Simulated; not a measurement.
# Ba2Cd2F8, PBE: a self-consistent calculation at fixed positions

Program: an electronic-structure code (development build), plane waves with its own PAW datasets. The cell is a known structure type with other elements put in, then strained and with its atoms displaced. It was generated, and needn't be a real material.

## Input

Lengths are in Å, energies in eV and positions fractional. Keys for the starting density, mixing and convergence are left out.

```yaml
crystal:
  lattice:
    - [4.406486, 0.035825, 0.101574]
    - [2.141168, -7.76124, 0.119652]
    - [-0.141302, 0.055288, -6.367663]
  atoms:
    - { symbol: Ba, position: [0.848039, 0.285995, 0.556955] }
    - { symbol: Ba, position: [0.142805, 0.692312, 0.040204] }
    - { symbol: Cd, position: [0.421841, 0.177614, 0.993629] }
    - { symbol: Cd, position: [0.597024, 0.808608, 0.498303] }
    - { symbol: F, position: [0.276607, 0.418642, 0.782617] }
    - { symbol: F, position: [0.697801, 0.613407, 0.288688] }
    - { symbol: F, position: [0.30891, 0.324806, 0.281892] }
    - { symbol: F, position: [0.673912, 0.667571, 0.767293] }
    - { symbol: F, position: [0.484332, 0.053795, 0.679448] }
    - { symbol: F, position: [0.495117, 0.954775, 0.195941] }
    - { symbol: F, position: [0.888222, 0.165171, 0.97506] }
    - { symbol: F, position: [0.063934, 0.849212, 0.494886] }
kpoints:
  mp_grid: { grid: [4, 3, 3], shift: [0.0, 0.0, 0.0] }
magnetization:
  spin_polarized: false
scf:
  occupations: { method: fermi_dirac }
  lower_state_search: "off"
hamiltonian:
  pseudopotentials: { kind: paw }
  xc: pbe
basis:
  ecutwfc: 420
```

## Result

- Free energy: -34887.6616 eV per cell, -2907.3051 eV per atom (its zero depends on the PAW datasets)
- Energy extrapolated to zero smearing: -34887.6616 eV per cell
- Valence electrons: 116
- k-points at the start of the run: 19
- Spin: not polarised

Electrons near each atom are the smooth valence density's integral over a sphere (radii in Å: Ba 1.40, Cd 1.40, F 0.96). The spheres may overlap, only waves up to 11 Å⁻¹ are summed, and the values aren't ionic charges.

| Atom | Electrons |
|---|---|
| Ba 1 | 7.27 |
| Ba 2 | 7.28 |
| Cd 3 | 18.79 |
| Cd 4 | 18.96 |
| F 5 | 6.69 |
| F 6 | 6.73 |
| F 7 | 6.68 |
| F 8 | 6.72 |
| F 9 | 6.70 |
| F 10 | 6.69 |
| F 11 | 6.71 |
| F 12 | 6.69 |

Long-wave Fourier components of the smooth valence density, as its integral over the cell times exp(-iG·r), in electrons:

| h k l | d, Å | Re | Im |
|---|---|---|---|
| 0 1 0 | 7.777 | 13.0 | 0.62 |
| 0 0 1 | 6.362 | -1.42 | 1.98 |
| 0 1 -1 | 4.969 | -5.42 | -27.8 |
| 0 1 1 | 4.881 | 4.66 | -29.4 |
| 1 0 0 | 4.255 | -30.9 | 2.02 |
| 1 1 0 | 4.218 | -32.7 | 1.28 |
| 0 2 0 | 3.889 | -26.8 | -4.17 |
| 1 0 -1 | 3.602 | 0.96 | -17.9 |
| 1 1 -1 | 3.597 | 3.79 | 16.8 |
| 1 0 1 | 3.475 | -2.21 | -15.5 |
| 1 1 1 | 3.439 | -1.20 | 19.8 |
| 1 -1 0 | 3.384 | 5.90 | 0.90 |
| 0 2 -1 | 3.345 | -3.83 | -33.2 |
| 1 2 0 | 3.329 | 11.0 | -1.12 |

This state isn't known to be the ground state.
